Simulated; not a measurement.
# Al2Ti2Se8, a composed functional: a self-consistent calculation at fixed positions

Program: an electronic-structure code (development build), plane waves with its own PAW datasets. The cell is a known structure type with other elements put in, then strained and with its atoms displaced. It was generated, and needn't be a real material.

## Input

Lengths are in Å, energies in eV and positions fractional. Keys for the starting density, mixing and convergence are left out.

```yaml
crystal:
  lattice:
    - [5.802701, 3.634171, -0.140977]
    - [5.784866, -3.605819, 0.006655]
    - [0.299045, 0.117984, -5.762363]
  atoms:
    - { symbol: Al, position: [0.224512, 0.286262, 0.51158] }
    - { symbol: Al, position: [0.748419, 0.749104, 0.466337] }
    - { symbol: Ti, position: [0.76758, 0.250677, 0.998352] }
    - { symbol: Ti, position: [0.256426, 0.755856, 0.004901] }
    - { symbol: Se, position: [0.372206, 0.906335, 0.674141] }
    - { symbol: Se, position: [0.098997, 0.593298, 0.308617] }
    - { symbol: Se, position: [0.629872, 0.104172, 0.296337] }
    - { symbol: Se, position: [0.937564, 0.39422, 0.709964] }
    - { symbol: Se, position: [0.10147, 0.104642, 0.232239] }
    - { symbol: Se, position: [0.880979, 0.891002, 0.779926] }
    - { symbol: Se, position: [0.419061, 0.384544, 0.799141] }
    - { symbol: Se, position: [0.601815, 0.610209, 0.189919] }
kpoints:
  mp_grid: { grid: [3, 3, 3], shift: [0.5, 0.0, 0.0] }
magnetization:
  spin_polarized: false
scf:
  occupations: { method: fermi_dirac }
  lower_state_search: "off"
hamiltonian:
  pseudopotentials: { kind: paw }
  xc: { exchange: pbe, correlation: pbe }
basis:
  ecutwfc: 420
```

## Result

- Free energy: -49832.8845 eV per cell, -4152.7404 eV per atom (its zero depends on the PAW datasets)
- Energy extrapolated to zero smearing: -49832.7925 eV per cell
- Valence electrons: 158
- k-points at the start of the run: 14
- Spin: not polarised

Electrons near each atom are the smooth valence density's integral over a sphere (radii in Å: Al 1.40, Ti 1.40, Se 1.40). The spheres may overlap, only waves up to 11 Å⁻¹ are summed, and the values aren't ionic charges.

| Atom | Electrons |
|---|---|
| Al 1 | 3.01 |
| Al 2 | 2.57 |
| Ti 3 | 11.28 |
| Ti 4 | 11.10 |
| Se 5 | 15.14 |
| Se 6 | 15.35 |
| Se 7 | 15.17 |
| Se 8 | 15.39 |
| Se 9 | 15.10 |
| Se 10 | 15.00 |
| Se 11 | 15.07 |
| Se 12 | 15.19 |

Long-wave Fourier components of the smooth valence density, as its integral over the cell times exp(-iG·r), in electrons:

| h k l | d, Å | Re | Im |
|---|---|---|---|
| 1 0 0 | 6.141 | 4.17 | 0.01 |
| 0 1 0 | 6.127 | 0.62 | -1.72 |
| 1 1 0 | 5.782 | 14.4 | -0.78 |
| 0 0 1 | 5.755 | 11.2 | -0.74 |
| 1 0 1 | 4.350 | -1.71 | 5.01 |
| 1 1 1 | 4.215 | 25.6 | -4.34 |
| 0 1 -1 | 4.197 | -5.62 | -0.16 |
| 0 1 1 | 4.193 | -3.24 | -0.98 |
| 1 0 -1 | 4.063 | -6.31 | 4.50 |
| 1 1 -1 | 3.956 | 29.3 | 2.09 |
| 1 -1 0 | 3.618 | -14.4 | 3.44 |
| 2 1 0 | 3.406 | -16.6 | -1.84 |
| 1 2 0 | 3.399 | 5.79 | -1.84 |
| 1 -1 1 | 3.120 | 13.2 | 0.68 |

This state isn't known to be the ground state.
